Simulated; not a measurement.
# Zn4Cr4, a composed functional: a self-consistent calculation at fixed positions

Program: an electronic-structure code (development build), plane waves with its own PAW datasets. The cell is disordered. It was generated, and needn't be a real material.

## Input

Lengths are in Å, energies in eV and positions fractional. Keys for the starting density, mixing and convergence are left out.

```yaml
crystal:
  lattice:
    - [3.95008, -0.53737, 0.089637]
    - [-0.302268, 4.368497, 0.182119]
    - [0.0744, 0.746101, 5.202511]
  atoms:
    - { symbol: Zn, position: [0.777001, 0.536751, 0.156126] }
    - { symbol: Zn, position: [0.02167, 0.685567, 0.4812] }
    - { symbol: Zn, position: [0.484842, 0.535474, 0.597327] }
    - { symbol: Zn, position: [0.823619, 0.836772, 0.801893] }
    - { symbol: Cr, position: [0.006841, 0.330857, 0.850332] }
    - { symbol: Cr, position: [0.555002, 0.075346, 0.491204] }
    - { symbol: Cr, position: [0.484915, 0.028038, 0.056256] }
    - { symbol: Cr, position: [0.240599, 0.386796, 0.245494] }
kpoints:
  mp_grid: { grid: [5, 4, 4], shift: [0.0, 0.0, 0.5] }
magnetization:
  spin_polarized: false
scf:
  occupations: { method: fermi_dirac }
  lower_state_search: "off"
hamiltonian:
  pseudopotentials: { kind: paw }
  xc: { exchange: r2scan, correlation: pbe }
basis:
  ecutwfc: 500
```

## Result

- Free energy: -26815.7855 eV per cell, -3351.9732 eV per atom (its zero depends on the PAW datasets)
- Energy extrapolated to zero smearing: -26815.6865 eV per cell
- Valence electrons: 104
- k-points at the start of the run: 40
- Spin: not polarised

Electrons near each atom are the smooth valence density's integral over a sphere (radii in Å: Zn 1.40, Cr 1.40). The spheres may overlap, only waves up to 11 Å⁻¹ are summed, and the values aren't ionic charges.

| Atom | Electrons |
|---|---|
| Zn 1 | 13.03 |
| Zn 2 | 12.85 |
| Zn 3 | 12.89 |
| Zn 4 | 12.91 |
| Cr 5 | 14.31 |
| Cr 6 | 14.16 |
| Cr 7 | 13.85 |
| Cr 8 | 14.57 |

Long-wave Fourier components of the smooth valence density, as its integral over the cell times exp(-iG·r), in electrons:

| h k l | d, Å | Re | Im |
|---|---|---|---|
| 0 0 1 | 5.161 | -3.04 | -1.19 |
| 0 1 0 | 4.215 | -10.9 | -2.54 |
| 1 0 0 | 3.899 | -3.72 | 7.12 |
| 0 1 1 | 3.617 | -1.63 | -1.97 |
| 1 -1 0 | 3.216 | -4.60 | -0.02 |
| 1 0 1 | 3.198 | -3.08 | 12.3 |
| 1 0 -1 | 3.031 | 15.6 | -3.05 |
| 0 1 -1 | 2.999 | 10.0 | -14.6 |
| 1 -1 -1 | 2.858 | 9.30 | -2.53 |
| 1 -1 1 | 2.616 | -10.2 | 10.9 |
| 1 1 0 | 2.605 | -26.2 | 11.7 |
| 0 0 2 | 2.580 | 4.82 | -4.88 |
| 1 1 1 | 2.484 | -10.1 | -8.93 |
| 0 1 2 | 2.413 | 18.1 | 11.5 |

This state isn't known to be the ground state.
